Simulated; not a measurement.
# SrGe2Au2, PBE: a self-consistent calculation at fixed positions

Program: an electronic-structure code (development build), plane waves with its own PAW datasets. The cell matches entry 7209408 of the Crystallography Open Database, at 1.003 times its volume per atom.

## Input

Lengths are in Å, energies in eV and positions fractional. Keys for the starting density, mixing and convergence are left out.

```yaml
crystal:
  lattice:
    - [-2.25709901, 2.25709901, 5.17981701]
    - [2.25709901, -2.25709901, 5.17981701]
    - [2.25709901, 2.25709901, -5.17981701]
  atoms:
    - { symbol: Sr, position: [0.0, 0.0, 0.0] }
    - { symbol: Ge, position: [0.381, 0.381, 0.0] }
    - { symbol: Ge, position: [0.619, 0.619, 0.0] }
    - { symbol: Au, position: [0.75, 0.25, 0.5] }
    - { symbol: Au, position: [0.25, 0.75, 0.5] }
kpoints:
  mp_grid: { grid: [4, 4, 6], shift: [0.0, 0.0, 0.5] }
magnetization:
  spin_polarized: false
scf:
  occupations: { method: fermi_dirac }
  lower_state_search: "off"
hamiltonian:
  pseudopotentials: { kind: paw }
  xc: pbe
basis:
  ecutwfc: 420
```

## Result

- Free energy: -38435.3471 eV per cell, -7687.0694 eV per atom (its zero depends on the PAW datasets)
- Energy extrapolated to zero smearing: -38435.3305 eV per cell
- Valence electrons: 76
- k-points at the start of the run: 30
- Spin: not polarised

Electrons near each atom are the smooth valence density's integral over a sphere (radii in Å: Sr 1.40, Ge 1.40, Au 1.40). The spheres may overlap, only waves up to 11 Å⁻¹ are summed, and the values aren't ionic charges.

| Atom | Electrons |
|---|---|
| Sr 1 | 8.00 |
| Ge 2 | 13.09 |
| Ge 3 | 13.09 |
| Au 4 | 17.94 |
| Au 5 | 17.94 |

Long-wave Fourier components of the smooth valence density, as its integral over the cell times exp(-iG·r), in electrons:

| h k l | d, Å | Re | Im |
|---|---|---|---|
| 1 1 -1 | 5.180 | -22.8 | 0.00 |
| 0 1 0 | 4.138 | -10.2 | 0.00 |
| 0 1 -1 | 4.138 | -10.2 | 0.00 |
| 1 0 0 | 4.138 | -10.2 | 0.00 |
| 1 0 -1 | 4.138 | -10.2 | 0.00 |
| 0 0 1 | 3.192 | 0.21 | 0.00 |
| 1 -1 0 | 3.192 | 0.21 | 0.00 |
| 1 2 -2 | 2.743 | 15.4 | 0.00 |
| 1 2 -1 | 2.743 | 15.4 | 0.00 |
| 2 1 -2 | 2.743 | 15.4 | 0.00 |
| 2 1 -1 | 2.743 | 15.4 | 0.00 |
| 0 2 -1 | 2.717 | 26.7 | 0.00 |
| 1 1 0 | 2.717 | 26.7 | 0.00 |
| 1 1 -2 | 2.717 | 26.7 | 0.00 |

This state isn't known to be the ground state.
